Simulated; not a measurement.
# Zr2Fe2Cl12, PBE: a self-consistent calculation at fixed positions

Program: an electronic-structure code (development build), plane waves with its own PAW datasets. The cell is strained, with displaced atoms. It was generated, and needn't be a real material.

## Input

Lengths are in Å, energies in eV and positions fractional. Keys for the starting density, mixing and convergence are left out.

```yaml
crystal:
  lattice:
    - [3.059577, 5.442159, -0.045751]
    - [-3.108075, 5.47016, -0.028385]
    - [-0.032578, -0.080292, 11.755346]
  atoms:
    - { symbol: Zr, position: [0.66282, 0.672221, 0.7481] }
    - { symbol: Zr, position: [0.336142, 0.330769, 0.248216] }
    - { symbol: Fe, position: [0.005263, 0.995611, 0.746308] }
    - { symbol: Fe, position: [0.001355, 0.002441, 0.254474] }
    - { symbol: Cl, position: [0.330353, 0.978368, 0.627442] }
    - { symbol: Cl, position: [0.696298, 0.332336, 0.627059] }
    - { symbol: Cl, position: [0.984492, 0.682508, 0.634627] }
    - { symbol: Cl, position: [0.695063, 0.971989, 0.865826] }
    - { symbol: Cl, position: [0.993483, 0.323444, 0.86977] }
    - { symbol: Cl, position: [0.327206, 0.698247, 0.869457] }
    - { symbol: Cl, position: [0.670679, 0.016452, 0.368781] }
    - { symbol: Cl, position: [0.316167, 0.666262, 0.372253] }
    - { symbol: Cl, position: [0.007138, 0.316905, 0.370646] }
    - { symbol: Cl, position: [0.297732, 0.032397, 0.133023] }
    - { symbol: Cl, position: [0.024836, 0.663767, 0.13101] }
    - { symbol: Cl, position: [0.667579, 0.308741, 0.128479] }
kpoints:
  mp_grid: { grid: [4, 4, 2], shift: [0.0, 0.0, 0.5] }
magnetization:
  spin_polarized: false
scf:
  occupations: { method: fermi_dirac }
  lower_state_search: "off"
hamiltonian:
  pseudopotentials: { kind: paw }
  xc: pbe
basis:
  ecutwfc: 420
```

## Result

- Free energy: -30302.4496 eV per cell, -1893.9031 eV per atom (its zero depends on the PAW datasets)
- Energy extrapolated to zero smearing: -30302.3989 eV per cell
- Valence electrons: 140
- k-points at the start of the run: 16
- Spin: not polarised

Electrons near each atom are the smooth valence density's integral over a sphere (radii in Å: Zr 1.40, Fe 1.40, Cl 1.28). The spheres may overlap, only waves up to 11 Å⁻¹ are summed, and the values aren't ionic charges.

| Atom | Electrons |
|---|---|
| Zr 1 | 10.03 |
| Zr 2 | 10.03 |
| Fe 3 | 15.41 |
| Fe 4 | 15.38 |
| Cl 5 | 6.25 |
| Cl 6 | 6.23 |
| Cl 7 | 6.24 |
| Cl 8 | 6.24 |
| Cl 9 | 6.21 |
| Cl 10 | 6.24 |
| Cl 11 | 6.24 |
| Cl 12 | 6.22 |
| Cl 13 | 6.21 |
| Cl 14 | 6.25 |
| Cl 15 | 6.24 |
| Cl 16 | 6.23 |

Long-wave Fourier components of the smooth valence density, as its integral over the cell times exp(-iG·r), in electrons:

| h k l | d, Å | Re | Im |
|---|---|---|---|
| 0 0 1 | 11.754 | -1.12 | 0.09 |
| 0 0 2 | 5.877 | -52.4 | -0.25 |
| 1 1 0 | 5.456 | 21.9 | -1.01 |
| 0 1 0 | 5.390 | 22.2 | 0.10 |
| 1 0 0 | 5.348 | 22.7 | -0.95 |
| 1 1 -1 | 4.975 | -18.6 | 1.16 |
| 1 1 1 | 4.923 | 16.5 | 0.29 |
| 0 1 -1 | 4.903 | 18.8 | -0.91 |
| 0 1 1 | 4.896 | -19.5 | 0.08 |
| 1 0 -1 | 4.890 | 16.6 | -1.21 |
| 1 0 1 | 4.847 | -16.9 | -0.60 |
| 1 1 -2 | 4.026 | -17.8 | -0.44 |
| 1 0 -2 | 3.979 | -18.1 | 0.39 |
| 0 1 -2 | 3.976 | -18.3 | -1.50 |

This state isn't known to be the ground state.
